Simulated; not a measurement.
# TeNa2, PBE: a self-consistent calculation at fixed positions

Program: an electronic-structure code (development build), plane waves with its own PAW datasets. The cell matches entry 4344367 of the Crystallography Open Database, at 1.038 times its volume per atom.

## Input

Lengths are in Å, energies in eV and positions fractional. Keys for the starting density, mixing and convergence are left out.

```yaml
crystal:
  lattice:
    - [0.0, 3.695157, 3.695157]
    - [3.695157, 0.0, 3.695157]
    - [3.695157, 3.695157, 0.0]
  atoms:
    - { symbol: Te, position: [0.0, 0.0, 0.0] }
    - { symbol: Na, position: [0.25, 0.25, 0.25] }
    - { symbol: Na, position: [0.75, 0.75, 0.75] }
kpoints:
  mp_grid: { grid: [4, 4, 4], shift: [0.0, 0.0, 0.0] }
magnetization:
  spin_polarized: false
scf:
  occupations: { method: fermi_dirac }
  lower_state_search: "off"
hamiltonian:
  pseudopotentials: { kind: paw }
  xc: pbe
basis:
  ecutwfc: 420
```

## Result

- Free energy: -9955.5989 eV per cell, -3318.5330 eV per atom (its zero depends on the PAW datasets)
- Energy extrapolated to zero smearing: -9955.5989 eV per cell
- Valence electrons: 34
- k-points at the start of the run: 8
- Spin: not polarised

Electrons near each atom are the smooth valence density's integral over a sphere (radii in Å: Te 1.40, Na 1.40). The spheres may overlap, only waves up to 11 Å⁻¹ are summed, and the values aren't ionic charges.

| Atom | Electrons |
|---|---|
| Te 1 | 14.17 |
| Na 2 | 8.22 |
| Na 3 | 8.22 |

Long-wave Fourier components of the smooth valence density, as its integral over the cell times exp(-iG·r), in electrons:

| h k l | d, Å | Re | Im |
|---|---|---|---|
| 0 0 1 | 4.267 | 12.2 | 0.00 |
| 0 1 0 | 4.267 | 12.2 | 0.00 |
| 1 0 0 | 4.267 | 12.2 | 0.00 |
| 1 1 1 | 4.267 | 12.2 | 0.00 |
| 0 1 1 | 3.695 | -3.19 | 0.00 |
| 1 0 1 | 3.695 | -3.19 | 0.00 |
| 1 1 0 | 3.695 | -3.19 | 0.00 |
| 0 1 -1 | 2.613 | 20.7 | 0.00 |
| 1 0 -1 | 2.613 | 20.7 | 0.00 |
| 1 1 2 | 2.613 | 20.7 | 0.00 |
| 1 2 1 | 2.613 | 20.7 | 0.00 |
| 1 -1 0 | 2.613 | 20.7 | 0.00 |
| 2 1 1 | 2.613 | 20.7 | 0.00 |
| 0 1 2 | 2.228 | 6.76 | 0.00 |

This state isn't known to be the ground state.
